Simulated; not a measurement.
# TmS2Rh, PBE: a self-consistent calculation at fixed positions

Program: an electronic-structure code (development build), plane waves with its own PAW datasets. The cell is a known structure type with other elements put in, then strained and with its atoms displaced. It was generated, and needn't be a real material.

## Input

Lengths are in Å, energies in eV and positions fractional. Keys for the starting density, mixing and convergence are left out.

```yaml
crystal:
  lattice:
    - [1.830822, 3.042007, 0.015819]
    - [-1.68887, 2.960051, 0.013721]
    - [-0.043338, -1.968327, 6.835705]
  atoms:
    - { symbol: Tm, position: [0.513685, 0.497998, 0.522909] }
    - { symbol: S, position: [0.176985, 0.359718, 0.711464] }
    - { symbol: S, position: [0.801514, 0.712419, 0.33681] }
    - { symbol: Rh, position: [0.990742, 0.042734, 0.999351] }
kpoints:
  mp_grid: { grid: [6, 6, 3], shift: [0.5, 0.0, 0.5] }
magnetization:
  spin_polarized: false
scf:
  occupations: { method: fermi_dirac }
  lower_state_search: "off"
hamiltonian:
  pseudopotentials: { kind: paw }
  xc: pbe
basis:
  ecutwfc: 420
```

## Result

- Free energy: -21118.0796 eV per cell, -5279.5199 eV per atom (its zero depends on the PAW datasets)
- Energy extrapolated to zero smearing: -21117.9292 eV per cell
- Valence electrons: 52
- k-points at the start of the run: 54
- Spin: not polarised

Electrons near each atom are the smooth valence density's integral over a sphere (radii in Å: Tm 1.40, S 1.32, Rh 1.40). The spheres may overlap, only waves up to 11 Å⁻¹ are summed, and the values aren't ionic charges.

| Atom | Electrons |
|---|---|
| Tm 1 | 21.80 |
| S 2 | 5.65 |
| S 3 | 5.62 |
| Rh 4 | 15.71 |

Long-wave Fourier components of the smooth valence density, as its integral over the cell times exp(-iG·r), in electrons:

| h k l | d, Å | Re | Im |
|---|---|---|---|
| 0 0 1 | 6.845 | -9.29 | 3.65 |
| 0 0 2 | 3.423 | 23.8 | -3.33 |
| 1 0 0 | 3.066 | -2.99 | 2.18 |
| 1 1 -1 | 2.963 | -2.94 | -3.39 |
| 1 0 -1 | 2.961 | 21.2 | 0.33 |
| 0 1 0 | 2.944 | -7.72 | -2.47 |
| 1 1 0 | 2.886 | 20.6 | -2.51 |
| 0 1 -1 | 2.853 | 21.9 | -0.13 |
| 1 0 1 | 2.659 | 26.6 | -2.98 |
| 1 1 -2 | 2.578 | 25.4 | 1.37 |
| 0 1 1 | 2.578 | 26.8 | -5.74 |
| 1 0 -2 | 2.466 | -3.33 | -1.84 |
| 1 1 1 | 2.433 | -3.73 | 0.84 |
| 0 1 -2 | 2.404 | -1.56 | -6.18 |

This state isn't known to be the ground state.
